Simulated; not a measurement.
# PF, a composed functional: a self-consistent calculation at fixed positions

Program: an electronic-structure code (development build), plane waves with its own PAW datasets. The cell is a known structure type with other elements put in, at an estimated volume. It was generated, and needn't be a real material.

## Input

Lengths are in Å, energies in eV and positions fractional. Keys for the starting density, mixing and convergence are left out.

```yaml
crystal:
  lattice:
    - [2.941152, 0.0, 0.0]
    - [0.0, 2.941152, 0.0]
    - [0.0, 0.0, 2.941152]
  atoms:
    - { symbol: P, position: [0.0, 0.0, 0.0] }
    - { symbol: F, position: [0.5, 0.5, 0.5] }
kpoints:
  mp_grid: { grid: [4, 4, 4], shift: [0, 0, 0] }
magnetization:
  spin_polarized: false
scf:
  occupations: { method: fermi_dirac, width: 0.0914 }
hamiltonian:
  pseudopotentials: { kind: paw }
  xc: { preset: r2scan0, exx: 0.357 }
basis:
  ecutwfc: 500
```

## Result

The hybrid ran on the mesh above. Its free energy and density were then corrected to a 6×6×6 mesh, by adding the change that an r2SCAN run showed between the two meshes.

- Free energy: -1563.6110 eV per cell, -781.8055 eV per atom (its zero depends on the PAW datasets)
- Valence electrons: 12
- k-points at the start of the run: 10
- Spin: not polarised

Electrons near each atom are the smooth valence density's integral over a sphere (radii in Å: P 1.39, F 0.96). The spheres may overlap, only waves up to 11 Å⁻¹ are summed, and the values aren't ionic charges.

| Atom | Electrons |
|---|---|
| P 1 | 3.71 |
| F 2 | 6.69 |

Long-wave Fourier components of the smooth valence density, as its integral over the cell times exp(-iG·r), in electrons:

| h k l | d, Å | Re | Im |
|---|---|---|---|
| 0 0 1 | 2.941 | -3.96 | 0.00 |
| 0 1 0 | 2.941 | -3.96 | 0.00 |
| 1 0 0 | 2.941 | -3.96 | 0.00 |
| 0 1 1 | 2.080 | 4.53 | 0.00 |
| 0 1 -1 | 2.080 | 4.53 | 0.00 |
| 1 0 1 | 2.080 | 4.53 | 0.00 |
| 1 0 -1 | 2.080 | 4.53 | 0.00 |
| 1 1 0 | 2.080 | 4.53 | 0.00 |
| 1 -1 0 | 2.080 | 4.53 | 0.00 |
| 1 1 1 | 1.698 | -3.25 | 0.00 |
| 1 1 -1 | 1.698 | -3.25 | 0.00 |
| 1 -1 1 | 1.698 | -3.25 | 0.00 |
| 1 -1 -1 | 1.698 | -3.25 | 0.00 |
| 0 0 2 | 1.471 | 2.45 | 0.00 |

This state isn't known to be the ground state.
